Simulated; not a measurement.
# ZrV6Li2, r2SCAN: a self-consistent calculation at fixed positions

Program: an electronic-structure code (development build), plane waves with its own PAW datasets. The cell is disordered. It was generated, and needn't be a real material.

## Input

Lengths are in Å, energies in eV and positions fractional. Keys for the starting density, mixing and convergence are left out.

```yaml
crystal:
  lattice:
    - [4.586246, 0.559606, -0.285097]
    - [-0.030549, 4.401293, 0.337692]
    - [0.78411, -0.987805, 5.818587]
  atoms:
    - { symbol: Zr, position: [0.898546, 0.451947, 0.364632] }
    - { symbol: V, position: [0.512838, 0.004694, 0.689653] }
    - { symbol: V, position: [0.205683, 0.777209, 0.136548] }
    - { symbol: V, position: [0.3801, 0.510978, 0.542259] }
    - { symbol: V, position: [0.644839, 0.971166, 0.291935] }
    - { symbol: V, position: [0.567278, 0.345966, 0.023397] }
    - { symbol: V, position: [0.070404, 0.26466, 0.880789] }
    - { symbol: Li, position: [0.087266, 0.980373, 0.50887] }
    - { symbol: Li, position: [0.798557, 0.762342, 0.934868] }
kpoints:
  mp_grid: { grid: [4, 4, 3], shift: [0.0, 0.0, 0.0] }
magnetization:
  spin_polarized: false
scf:
  occupations: { method: methfessel_paxton, width: 0.013 }
  lower_state_search: "off"
hamiltonian:
  pseudopotentials: { kind: paw }
  xc: r2scan
basis:
  ecutwfc: 500
```

## Result

- Free energy: -22099.6283 eV per cell, -2455.5143 eV per atom (its zero depends on the PAW datasets)
- Energy extrapolated to zero smearing: -22099.6283 eV per cell
- Valence electrons: 96
- k-points at the start of the run: 26
- Spin: not polarised

Electrons near each atom are the smooth valence density's integral over a sphere (radii in Å: Zr 1.40, V 1.40, Li 1.40). The spheres may overlap, only waves up to 11 Å⁻¹ are summed, and the values aren't ionic charges.

| Atom | Electrons |
|---|---|
| Zr 1 | 10.61 |
| V 2 | 12.59 |
| V 3 | 12.44 |
| V 4 | 12.47 |
| V 5 | 12.73 |
| V 6 | 12.64 |
| V 7 | 12.39 |
| Li 8 | 3.87 |
| Li 9 | 3.73 |

Long-wave Fourier components of the smooth valence density, as its integral over the cell times exp(-iG·r), in electrons:

| h k l | d, Å | Re | Im |
|---|---|---|---|
| 0 0 1 | 5.918 | 2.20 | -6.19 |
| 1 0 0 | 4.593 | -12.3 | -2.20 |
| 0 1 0 | 4.367 | -0.34 | -6.26 |
| 1 0 1 | 3.740 | 13.5 | -5.02 |
| 0 1 -1 | 3.690 | -10.9 | -8.18 |
| 1 0 -1 | 3.526 | -1.16 | 2.92 |
| 1 1 0 | 3.362 | -0.64 | 5.16 |
| 0 1 1 | 3.360 | 11.8 | -4.66 |
| 1 -1 0 | 2.998 | -12.0 | 6.28 |
| 1 1 -1 | 2.963 | 1.27 | 5.50 |
| 0 0 2 | 2.959 | 3.71 | -1.10 |
| 1 1 1 | 2.886 | 12.0 | -10.6 |
| 1 -1 1 | 2.798 | -3.96 | -0.74 |
| 0 1 -2 | 2.569 | -32.0 | -3.30 |

This state isn't known to be the ground state.
